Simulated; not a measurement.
# Tm2Rh4Ge4, PBE: a self-consistent calculation at fixed positions

Program: an electronic-structure code (development build), plane waves with its own PAW datasets. The cell is disordered. It was generated, and needn't be a real material.

## Input

Lengths are in Å, energies in eV and positions fractional. Keys for the starting density, mixing and convergence are left out.

```yaml
crystal:
  lattice:
    - [4.962426, 0.211213, -0.680073]
    - [0.115399, 5.128893, -0.037651]
    - [-0.477357, 0.731638, 6.851398]
  atoms:
    - { symbol: Tm, position: [0.991034, 0.304236, 0.081709] }
    - { symbol: Tm, position: [0.883203, 0.688386, 0.692675] }
    - { symbol: Rh, position: [0.681098, 0.960969, 0.310854] }
    - { symbol: Rh, position: [0.59898, 0.962088, 0.934294] }
    - { symbol: Rh, position: [0.017946, 0.254611, 0.497519] }
    - { symbol: Rh, position: [0.197911, 0.794465, 0.066494] }
    - { symbol: Ge, position: [0.347067, 0.874401, 0.611389] }
    - { symbol: Ge, position: [0.44587, 0.420451, 0.812014] }
    - { symbol: Ge, position: [0.517844, 0.417339, 0.194177] }
    - { symbol: Ge, position: [0.51074, 0.26879, 0.518355] }
kpoints:
  mp_grid: { grid: [4, 4, 3], shift: [0.0, 0.0, 0.5] }
magnetization:
  spin_polarized: false
scf:
  occupations: { method: fermi_dirac }
  lower_state_search: "off"
hamiltonian:
  pseudopotentials: { kind: paw }
  xc: pbe
basis:
  ecutwfc: 420
```

## Result

- Free energy: -68612.8359 eV per cell, -6861.2836 eV per atom (its zero depends on the PAW datasets)
- Energy extrapolated to zero smearing: -68612.4265 eV per cell
- Valence electrons: 170
- k-points at the start of the run: 26
- Spin: not polarised

Electrons near each atom are the smooth valence density's integral over a sphere (radii in Å: Tm 1.40, Rh 1.40, Ge 1.40). The spheres may overlap, only waves up to 11 Å⁻¹ are summed, and the values aren't ionic charges.

| Atom | Electrons |
|---|---|
| Tm 1 | 21.17 |
| Tm 2 | 21.19 |
| Rh 3 | 16.38 |
| Rh 4 | 16.48 |
| Rh 5 | 16.46 |
| Rh 6 | 16.32 |
| Ge 7 | 13.39 |
| Ge 8 | 13.31 |
| Ge 9 | 13.40 |
| Ge 10 | 13.61 |

Long-wave Fourier components of the smooth valence density, as its integral over the cell times exp(-iG·r), in electrons:

| h k l | d, Å | Re | Im |
|---|---|---|---|
| 0 0 1 | 6.726 | 4.65 | 4.23 |
| 0 1 0 | 5.087 | 3.47 | -9.08 |
| 1 0 0 | 4.895 | -6.60 | 8.60 |
| 1 0 -1 | 4.415 | -0.16 | -3.46 |
| 0 1 1 | 4.296 | -26.3 | -0.22 |
| 0 1 -1 | 3.854 | 17.3 | 12.4 |
| 1 1 0 | 3.691 | -8.38 | 5.73 |
| 1 0 1 | 3.619 | 4.72 | -7.04 |
| 1 -1 0 | 3.384 | -10.5 | 5.40 |
| 0 0 2 | 3.363 | 11.7 | -28.9 |
| 1 1 -1 | 3.341 | 14.7 | 13.4 |
| 1 -1 -1 | 3.327 | -34.6 | 7.28 |
| 1 1 1 | 3.139 | 2.82 | -16.6 |
| 1 0 -2 | 3.085 | 29.6 | 8.11 |

This state isn't known to be the ground state.
